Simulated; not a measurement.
# ScNi2Ga, PBE: a self-consistent calculation at fixed positions

Program: an electronic-structure code (development build), plane waves with its own PAW datasets. The cell is a known structure type with other elements put in, then strained and with its atoms displaced. It was generated, and needn't be a real material.

## Input

Lengths are in Å, energies in eV and positions fractional. Keys for the starting density, mixing and convergence are left out.

```yaml
crystal:
  lattice:
    - [-0.062989, 3.052164, 3.099501]
    - [3.066357, -0.036223, 3.072735]
    - [3.001131, 2.960172, 0.029003]
  atoms:
    - { symbol: Sc, position: [0.484385, 0.52721, 0.489935] }
    - { symbol: Ni, position: [0.296992, 0.228937, 0.236028] }
    - { symbol: Ni, position: [0.773379, 0.750479, 0.719569] }
    - { symbol: Ga, position: [0.995262, 0.026388, 0.996627] }
kpoints:
  mp_grid: { grid: [5, 5, 5], shift: [0.5, 0.0, 0.0] }
magnetization:
  spin_polarized: false
scf:
  occupations: { method: gaussian, width: 0.212 }
  lower_state_search: "off"
hamiltonian:
  pseudopotentials: { kind: paw }
  xc: pbe
basis:
  ecutwfc: 420
```

## Result

- Free energy: -17600.3686 eV per cell, -4400.0921 eV per atom (its zero depends on the PAW datasets)
- Energy extrapolated to zero smearing: -17600.3451 eV per cell
- Valence electrons: 60
- k-points at the start of the run: 63
- Spin: not polarised

Electrons near each atom are the smooth valence density's integral over a sphere (radii in Å: Sc 1.40, Ni 1.38, Ga 1.40). The spheres may overlap, only waves up to 11 Å⁻¹ are summed, and the values aren't ionic charges.

| Atom | Electrons |
|---|---|
| Sc 1 | 9.85 |
| Ni 2 | 17.72 |
| Ni 3 | 17.69 |
| Ga 4 | 12.25 |

Long-wave Fourier components of the smooth valence density, as the integral over the cell of the density times exp(-iG·r), in electrons:

| h k l | d, Å | Re | Im |
|---|---|---|---|
| 1 0 0 | 3.596 | 0.55 | 0.05 |
| 0 1 0 | 3.554 | 4.62 | -0.27 |
| 1 1 1 | 3.498 | 4.32 | -1.09 |
| 0 0 1 | 3.453 | 1.20 | -0.45 |
| 1 1 0 | 3.071 | -11.7 | 2.59 |
| 0 1 1 | 3.063 | -11.5 | -7.65 |
| 1 0 1 | 3.022 | -11.7 | 3.72 |
| 1 -1 0 | 2.198 | 33.1 | -3.64 |
| 2 1 1 | 2.174 | 33.4 | -5.45 |
| 1 2 1 | 2.170 | 33.8 | -1.77 |
| 1 0 -1 | 2.167 | 32.7 | -7.65 |
| 0 1 -1 | 2.135 | 33.2 | -4.01 |
| 1 1 2 | 2.107 | 33.0 | 2.22 |
| 1 -1 -1 | 1.870 | 4.44 | -0.34 |

This state isn't known to be the ground state. Spin polarisation was switched off, and a magnetic state may lie much lower.
